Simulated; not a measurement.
# Au2Al4, r2SCAN: a self-consistent calculation at fixed positions

Program: an electronic-structure code (development build), plane waves with its own PAW datasets. The cell is a slab in vacuum. It was generated, and needn't be a real material.

## Input

Lengths are in Å, energies in eV and positions fractional. Keys for the starting density, mixing and convergence are left out.

```yaml
crystal:
  lattice:
    - [4.209762, 0.0, 0.0]
    - [0.002809, -4.205894, 0.0]
    - [0.0, 0.0, 21.54437608]
  atoms:
    - { symbol: Au, position: [0.137206, 0.883091, 0.39453452] }
    - { symbol: Au, position: [0.669975, 0.378632, 0.53661548] }
    - { symbol: Al, position: [0.663354, 0.842579, 0.46433867] }
    - { symbol: Al, position: [0.117749, 0.358784, 0.60546548] }
    - { symbol: Al, position: [0.138192, 0.417375, 0.46069115] }
    - { symbol: Al, position: [0.583288, 0.844648, 0.60535343] }
kpoints:
  mp_grid: { grid: [4, 4, 1], shift: [0.0, 0.0, 0.0] }
magnetization:
  spin_polarized: false
scf:
  occupations: { method: fermi_dirac }
  lower_state_search: "off"
hamiltonian:
  pseudopotentials: { kind: paw }
  xc: r2scan
efield:
  axis: 3
  dipole_correction: true
basis:
  ecutwfc: 500
```

## Result

- Free energy: -28487.3340 eV per cell, -4747.8890 eV per atom (its zero depends on the PAW datasets)
- Energy extrapolated to zero smearing: -28487.2795 eV per cell
- Valence electrons: 50
- k-points at the start of the run: 10
- Spin: not polarised

Electrons near each atom are the smooth valence density's integral over a sphere (radii in Å: Au 1.40, Al 1.40). The spheres may overlap, only waves up to 11 Å⁻¹ are summed, and the values aren't ionic charges.

| Atom | Electrons |
|---|---|
| Au 1 | 17.92 |
| Au 2 | 18.25 |
| Al 3 | 2.19 |
| Al 4 | 1.99 |
| Al 5 | 2.20 |
| Al 6 | 1.93 |

Long-wave Fourier components of the smooth valence density, as its integral over the cell times exp(-iG·r), in electrons:

| h k l | d, Å | Re | Im |
|---|---|---|---|
| 0 0 1 | 21.544 | -43.4 | -5.07 |
| 0 0 2 | 10.772 | 26.7 | 6.90 |
| 0 0 3 | 7.181 | -7.95 | -3.67 |
| 0 0 4 | 5.386 | -5.52 | -4.02 |
| 0 0 5 | 4.309 | 10.3 | 13.2 |
| 1 0 0 | 4.210 | 2.47 | 1.65 |
| 0 1 0 | 4.206 | -0.30 | 0.18 |
| 1 0 1 | 4.132 | -10.1 | -11.2 |
| 1 0 -1 | 4.132 | 8.78 | 3.84 |
| 0 1 1 | 4.128 | 10.5 | -7.27 |
| 0 1 -1 | 4.128 | -6.04 | 10.5 |
| 1 0 2 | 3.921 | 11.9 | 20.7 |
| 1 0 -2 | 3.921 | -19.4 | -3.59 |
| 0 1 2 | 3.918 | -20.5 | 8.50 |

This state isn't known to be the ground state.
